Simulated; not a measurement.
# Br8La2, PBE: a self-consistent calculation at fixed positions

Program: an electronic-structure code (development build), plane waves with its own PAW datasets. The cell is a known structure type with other elements put in, at an estimated volume. It was generated, and needn't be a real material.

## Input

Lengths are in Å, energies in eV and positions fractional. Keys for the starting density, mixing and convergence are left out.

```yaml
crystal:
  lattice:
    - [0.0, 7.471473, 0.0]
    - [4.294438, -3.735736, 4.843941]
    - [4.619206, 3.735736, -4.843941]
  atoms:
    - { symbol: Br, position: [0.66734, 0.19182, 0.85714] }
    - { symbol: Br, position: [0.33266, 0.80818, 0.14286] }
    - { symbol: Br, position: [0.26673, 0.7441, 0.69806] }
    - { symbol: Br, position: [0.22069, 0.2559, 0.30194] }
    - { symbol: Br, position: [0.73327, 0.2559, 0.30194] }
    - { symbol: Br, position: [0.77931, 0.7441, 0.69806] }
    - { symbol: Br, position: [0.2132, 0.24133, 0.81493] }
    - { symbol: Br, position: [0.7868, 0.75867, 0.18507] }
    - { symbol: La, position: [0.22198, 0.0, 0.0] }
    - { symbol: La, position: [0.77802, 0.0, 0.0] }
kpoints:
  mp_grid: { grid: [3, 3, 3], shift: [0.0, 0.5, 0.5] }
magnetization:
  spin_polarized: false
scf:
  occupations: { method: fermi_dirac }
  lower_state_search: "off"
hamiltonian:
  pseudopotentials: { kind: paw }
  xc: pbe
basis:
  ecutwfc: 420
```

## Result

- Free energy: -34772.8129 eV per cell, -3477.2813 eV per atom (its zero depends on the PAW datasets)
- Energy extrapolated to zero smearing: -34772.6332 eV per cell
- Valence electrons: 78
- k-points at the start of the run: 10
- Spin: not polarised

Electrons near each atom are the smooth valence density's integral over a sphere (radii in Å: Br 1.40, La 1.40). The spheres may overlap, only waves up to 11 Å⁻¹ are summed, and the values aren't ionic charges.

| Atom | Electrons |
|---|---|
| Br 1 | 6.25 |
| Br 2 | 6.25 |
| Br 3 | 6.09 |
| Br 4 | 6.09 |
| Br 5 | 6.09 |
| Br 6 | 6.09 |
| Br 7 | 6.25 |
| Br 8 | 6.25 |
| La 9 | 8.73 |
| La 10 | 8.73 |

Long-wave Fourier components of the smooth valence density, as its integral over the cell times exp(-iG·r), in electrons:

| h k l | d, Å | Re | Im |
|---|---|---|---|
| 0 0 1 | 6.670 | 21.7 | 0.00 |
| 0 1 0 | 6.451 | 20.9 | 0.00 |
| 1 0 0 | 5.916 | 0.72 | 0.00 |
| 1 -1 1 | 5.916 | 0.72 | 0.00 |
| 1 0 1 | 5.725 | 2.59 | 0.00 |
| 1 -1 0 | 5.725 | 2.59 | 0.00 |
| 0 1 -1 | 4.844 | 19.3 | 0.00 |
| 0 1 1 | 4.454 | 13.4 | 0.00 |
| 1 0 -1 | 3.738 | -1.81 | 0.00 |
| 1 -1 2 | 3.738 | -1.81 | 0.00 |
| 2 -1 1 | 3.736 | -10.2 | 0.00 |
| 1 1 0 | 3.659 | -0.63 | 0.00 |
| 1 -2 1 | 3.659 | -0.63 | 0.00 |
| 1 0 2 | 3.594 | -0.05 | 0.00 |

This state isn't known to be the ground state.
